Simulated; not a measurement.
# Sn4Ni12, revPBE: a self-consistent calculation at fixed positions

Program: an electronic-structure code (development build), plane waves with its own PAW datasets. The cell is a slab in vacuum. It was generated, and needn't be a real material.

## Input

Lengths are in Å, energies in eV and positions fractional. Keys for the starting density, mixing and convergence are left out.

```yaml
crystal:
  lattice:
    - [4.220654, 0.0, 0.0]
    - [0.094317, -9.067035, 0.0]
    - [0.0, 0.0, 21.3368535]
  atoms:
    - { symbol: Sn, position: [0.29712, 0.466087, 0.41286041] }
    - { symbol: Sn, position: [0.247, 0.940258, 0.52011503] }
    - { symbol: Sn, position: [0.788258, 0.81798, 0.4019727] }
    - { symbol: Sn, position: [0.746694, 0.31165, 0.53074297] }
    - { symbol: Ni, position: [0.295364, 0.970975, 0.40696883] }
    - { symbol: Ni, position: [0.195734, 0.484357, 0.54666828] }
    - { symbol: Ni, position: [0.733209, 0.044143, 0.45696585] }
    - { symbol: Ni, position: [0.724862, 0.523097, 0.5772469] }
    - { symbol: Ni, position: [0.276112, 0.238547, 0.46605116] }
    - { symbol: Ni, position: [0.226442, 0.680946, 0.58981828] }
    - { symbol: Ni, position: [0.775411, 0.277641, 0.39837177] }
    - { symbol: Ni, position: [0.718575, 0.782435, 0.53423285] }
    - { symbol: Ni, position: [0.283563, 0.734497, 0.48289937] }
    - { symbol: Ni, position: [0.24571, 0.19353, 0.60162824] }
    - { symbol: Ni, position: [0.755923, 0.59447, 0.46761485] }
    - { symbol: Ni, position: [0.846823, 0.043622, 0.58844734] }
kpoints:
  mp_grid: { grid: [4, 2, 1], shift: [0.5, 0.0, 0.0] }
magnetization:
  spin_polarized: false
scf:
  occupations: { method: fermi_dirac, width: 0.0249 }
  lower_state_search: "off"
hamiltonian:
  pseudopotentials: { kind: paw }
  xc: revpbe
efield:
  axis: 3
  dipole_correction: true
  amplitude: 0.203
basis:
  ecutwfc: 420
```

## Result

- Free energy: -94229.5754 eV per cell, -5889.3485 eV per atom (its zero depends on the PAW datasets)
- Energy extrapolated to zero smearing: -94229.5530 eV per cell
- Valence electrons: 272
- k-points at the start of the run: 4
- Spin: not polarised

Electrons near each atom are the smooth valence density's integral over a sphere (radii in Å: Sn 1.40, Ni 1.38). The spheres may overlap, only waves up to 11 Å⁻¹ are summed, and the values aren't ionic charges.

| Atom | Electrons |
|---|---|
| Sn 1 | 12.33 |
| Sn 2 | 12.95 |
| Sn 3 | 12.44 |
| Sn 4 | 12.61 |
| Ni 5 | 17.75 |
| Ni 6 | 18.24 |
| Ni 7 | 17.86 |
| Ni 8 | 18.15 |
| Ni 9 | 17.77 |
| Ni 10 | 17.82 |
| Ni 11 | 17.35 |
| Ni 12 | 18.03 |
| Ni 13 | 18.47 |
| Ni 14 | 17.33 |
| Ni 15 | 17.93 |
| Ni 16 | 17.55 |

Long-wave Fourier components of the smooth valence density, as its integral over the cell times exp(-iG·r), in electrons:

| h k l | d, Å | Re | Im |
|---|---|---|---|
| 0 0 1 | 21.337 | -245 | 1.53 |
| 0 0 2 | 10.668 | 173 | -3.88 |
| 0 1 0 | 9.067 | 0.32 | 5.36 |
| 0 1 1 | 8.345 | -1.73 | -16.7 |
| 0 1 -1 | 8.345 | 4.37 | 1.24 |
| 0 0 3 | 7.112 | -81.3 | 6.64 |
| 0 1 2 | 6.909 | 1.03 | 30.0 |
| 0 1 -2 | 6.909 | -11.6 | -2.91 |
| 0 1 3 | 5.596 | -0.33 | -41.3 |
| 0 1 -3 | 5.596 | 18.7 | 1.39 |
| 0 0 4 | 5.334 | -0.39 | -8.12 |
| 0 1 4 | 4.598 | 1.38 | 46.2 |
| 0 1 -4 | 4.598 | -22.3 | 0.83 |
| 0 2 0 | 4.534 | -1.51 | -15.6 |

This state isn't known to be the ground state.
